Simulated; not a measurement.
# Au3Cu, r2SCAN: a self-consistent calculation at fixed positions

Program: an electronic-structure code (development build), plane waves with its own PAW datasets. The cell is a crystal's, with a point defect. It was generated, and needn't be a real material.

## Input

Lengths are in Å, energies in eV and positions fractional. Keys for the starting density, mixing and convergence are left out.

```yaml
crystal:
  lattice:
    - [4.002075, -0.035609, -0.021204]
    - [-0.035609, 3.991765, -0.020662]
    - [-0.021204, -0.020662, 4.060008]
  atoms:
    - { symbol: Au, position: [0.948902, 0.457263, 0.516825] }
    - { symbol: Au, position: [0.557464, 0.999103, 0.468544] }
    - { symbol: Cu, position: [0.438552, 0.532034, 0.897649] }
    - { symbol: Au, position: [0.026485, 0.985378, 0.045777] }
kpoints:
  mp_grid: { grid: [5, 5, 5], shift: [0.5, 0.0, 0.0] }
magnetization:
  spin_polarized: false
scf:
  occupations: { method: fermi_dirac }
  lower_state_search: "off"
hamiltonian:
  pseudopotentials: { kind: paw }
  xc: r2scan
basis:
  ecutwfc: 500
```

## Result

- Free energy: -46120.5393 eV per cell, -11530.1348 eV per atom (its zero depends on the PAW datasets)
- Energy extrapolated to zero smearing: -46120.5219 eV per cell
- Valence electrons: 76
- k-points at the start of the run: 63
- Spin: not polarised

Electrons near each atom are the smooth valence density's integral over a sphere (radii in Å: Au 1.40, Cu 1.40). The spheres may overlap, only waves up to 11 Å⁻¹ are summed, and the values aren't ionic charges.

| Atom | Electrons |
|---|---|
| Au 1 | 18.14 |
| Au 2 | 18.15 |
| Cu 3 | 18.55 |
| Au 4 | 18.01 |

Long-wave Fourier components of the smooth valence density, as its integral over the cell times exp(-iG·r), in electrons:

| h k l | d, Å | Re | Im |
|---|---|---|---|
| 0 0 1 | 4.060 | -1.64 | 4.37 |
| 1 0 0 | 4.001 | -0.69 | 1.09 |
| 0 1 0 | 3.991 | -1.10 | 0.84 |
| 1 0 -1 | 2.865 | -3.33 | -5.64 |
| 0 1 -1 | 2.861 | 0.40 | 21.1 |
| 1 -1 0 | 2.851 | 1.04 | 8.47 |
| 1 0 1 | 2.835 | 2.81 | -21.3 |
| 0 1 1 | 2.831 | -1.83 | -8.69 |
| 1 1 0 | 2.801 | 5.39 | -0.52 |
| 1 -1 -1 | 2.333 | 37.9 | -3.80 |
| 1 -1 1 | 2.333 | 29.5 | 5.41 |
| 1 1 -1 | 2.321 | 34.3 | -2.74 |
| 1 1 1 | 2.290 | 32.9 | 8.87 |
| 0 0 2 | 2.030 | 23.0 | 8.42 |

This state isn't known to be the ground state.
